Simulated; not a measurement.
# Cr2As2, PBE +U: a self-consistent calculation at fixed positions

Program: an electronic-structure code (development build), plane waves with its own PAW datasets. The cell is a known structure type with other elements put in, at an estimated volume. It was generated, and needn't be a real material.

## Input

Lengths are in Å, energies in eV and positions fractional. Keys for the starting density, mixing and convergence are left out.

```yaml
crystal:
  lattice:
    - [5.18727512, 2.59363756, 2.59363756]
    - [2.59363756, 5.18727512, 2.59363756]
    - [2.59363756, 2.59363756, 5.18727512]
  atoms:
    - { symbol: Cr, position: [0.0, 0.0, 0.0], spin: 3.0 }
    - { symbol: Cr, position: [0.5, 0.5, 0.5], spin: 3.0 }
    - { symbol: As, position: [0.25, 0.25, 0.25] }
    - { symbol: As, position: [0.75, 0.75, 0.75] }
kpoints:
  mp_grid: { grid: [6, 6, 6], shift: [0.5, 0.5, 0.5] }
magnetization:
  spin_polarized: true
scf:
  occupations: { method: fermi_dirac }
hamiltonian:
  pseudopotentials: { kind: paw }
  xc: pbe
  hubbard:
    projectors: all-electron-ortho-atomic
    sites: [{ species: Cr, l: d, u_eff: 2.8 }]
basis:
  ecutwfc: 420
```

## Result

- Free energy: -16464.5350 eV per cell, -4116.1337 eV per atom (its zero depends on the PAW datasets)
- Energy extrapolated to zero smearing: -16464.5021 eV per cell
- Valence electrons: 58
- k-points at the start of the run: 28
- Spin: collinear
- Total spin moment of the cell: about 6.3 μB

Electrons near each atom are the smooth valence density's integral over a sphere (radii in Å: Cr 1.40, As 1.40). The spheres may overlap, only waves up to 11 Å⁻¹ are summed, and the values aren't ionic charges. The spin moments are the program's own, from other spheres that don't overlap.

| Atom | Electrons | Spin moment, μB |
|---|---|---|
| Cr 1 | 13.22 | 3.27 |
| Cr 2 | 13.22 | 3.27 |
| As 3 | 14.23 | -0.31 |
| As 4 | 14.23 | -0.31 |

Long-wave Fourier components of the smooth valence density, as the integral over the cell of the density times exp(-iG·r), in electrons:

| h k l | d, Å | Re | Im |
|---|---|---|---|
| 0 1 1 | 2.995 | -1.40 | 0.00 |
| 1 0 1 | 2.995 | -1.40 | 0.00 |
| 1 1 0 | 2.995 | -1.40 | 0.00 |
| 2 2 2 | 2.995 | -1.40 | 0.00 |
| 1 2 1 | 2.594 | 35.0 | 0.00 |
| 1 1 2 | 2.594 | 35.0 | 0.00 |
| 2 1 1 | 2.594 | 35.0 | 0.00 |
| 0 1 -1 | 1.834 | 25.1 | 0.00 |
| 1 -1 0 | 1.834 | 25.1 | 0.00 |
| 2 3 3 | 1.834 | 25.1 | 0.00 |
| 3 3 2 | 1.834 | 25.1 | 0.00 |
| 1 0 -1 | 1.834 | 25.1 | 0.00 |
| 3 2 3 | 1.834 | 25.1 | 0.00 |
| 1 3 2 | 1.564 | -0.98 | 0.00 |

This state isn't known to be the ground state.
